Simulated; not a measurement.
# Ag2Bi4Ga2S8, a composed functional: a self-consistent calculation at fixed positions

Program: an electronic-structure code (development build), plane waves with its own PAW datasets. The cell is a known structure type with other elements put in, at an estimated volume. It was generated, and needn't be a real material.

## Input

Lengths are in Å, energies in eV and positions fractional. Keys for the starting density, mixing and convergence are left out.

```yaml
crystal:
  lattice:
    - [8.449178, 0.0, 0.0]
    - [0.0, 7.203419, 0.0]
    - [0.0, 0.0, 6.852559]
  atoms:
    - { symbol: Ag, position: [0.0, 0.33896, 0.50805] }
    - { symbol: Ag, position: [0.5, 0.66104, 0.00805] }
    - { symbol: Bi, position: [0.25226, 0.82638, 0.51089] }
    - { symbol: Bi, position: [0.24774, 0.17362, 0.01089] }
    - { symbol: Bi, position: [0.74774, 0.82638, 0.51089] }
    - { symbol: Bi, position: [0.75226, 0.17362, 0.01089] }
    - { symbol: Ga, position: [0.5, 0.32571, 0.50781] }
    - { symbol: Ga, position: [0.0, 0.67429, 0.00781] }
    - { symbol: S, position: [0.26431, 0.1725, 0.3949] }
    - { symbol: S, position: [0.23569, 0.8275, 0.8949] }
    - { symbol: S, position: [0.73569, 0.1725, 0.3949] }
    - { symbol: S, position: [0.76431, 0.8275, 0.8949] }
    - { symbol: S, position: [0.0, 0.6778, 0.3619] }
    - { symbol: S, position: [0.5, 0.3222, 0.8619] }
    - { symbol: S, position: [0.5, 0.6394, 0.3949] }
    - { symbol: S, position: [0.0, 0.3606, 0.8949] }
kpoints:
  mp_grid: { grid: [2, 3, 3], shift: [0.5, 0.5, 0.5] }
magnetization:
  spin_polarized: false
scf:
  occupations: { method: cold, width: 0.046 }
  lower_state_search: "off"
hamiltonian:
  pseudopotentials: { kind: paw }
  xc: { exchange: b88, correlation: lda }
basis:
  ecutwfc: 420
```

## Result

- Free energy: -80515.0856 eV per cell, -5032.1929 eV per atom (its zero depends on the PAW datasets)
- Energy extrapolated to zero smearing: -80515.0866 eV per cell
- Valence electrons: 172
- k-points at the start of the run: 4
- Spin: not polarised

Electrons near each atom are the smooth valence density's integral over a sphere (radii in Å: Ag 1.40, Bi 1.40, Ga 1.40, S 1.32). The spheres may overlap, only waves up to 11 Å⁻¹ are summed, and the values aren't ionic charges.

| Atom | Electrons |
|---|---|
| Ag 1 | 17.98 |
| Ag 2 | 17.98 |
| Bi 3 | 12.84 |
| Bi 4 | 12.84 |
| Bi 5 | 12.84 |
| Bi 6 | 12.84 |
| Ga 7 | 12.10 |
| Ga 8 | 12.10 |
| S 9 | 5.41 |
| S 10 | 5.41 |
| S 11 | 5.41 |
| S 12 | 5.41 |
| S 13 | 5.43 |
| S 14 | 5.43 |
| S 15 | 5.43 |
| S 16 | 5.43 |

Long-wave Fourier components of the smooth valence density, as its integral over the cell times exp(-iG·r), in electrons:

| h k l | d, Å | Re | Im |
|---|---|---|---|
| 0 1 0 | 7.203 | -6.99 | 0.00 |
| 1 1 0 | 5.482 | 0.00 | -5.86 |
| 1 -1 0 | 5.482 | 0.00 | 5.86 |
| 1 0 1 | 5.322 | -7.06 | 0.11 |
| 1 0 -1 | 5.322 | -7.06 | -0.11 |
| 0 1 1 | 4.965 | 0.23 | 8.52 |
| 0 1 -1 | 4.965 | -0.23 | 8.52 |
| 1 1 1 | 4.281 | 5.63 | -0.44 |
| 1 1 -1 | 4.281 | 5.63 | 0.44 |
| 1 -1 1 | 4.281 | 5.63 | -0.44 |
| 1 -1 -1 | 4.281 | 5.63 | 0.44 |
| 2 0 0 | 4.225 | 10.2 | 0.00 |
| 2 1 0 | 3.644 | -55.7 | 0.00 |
| 2 -1 0 | 3.644 | -55.7 | 0.00 |

This state isn't known to be the ground state.
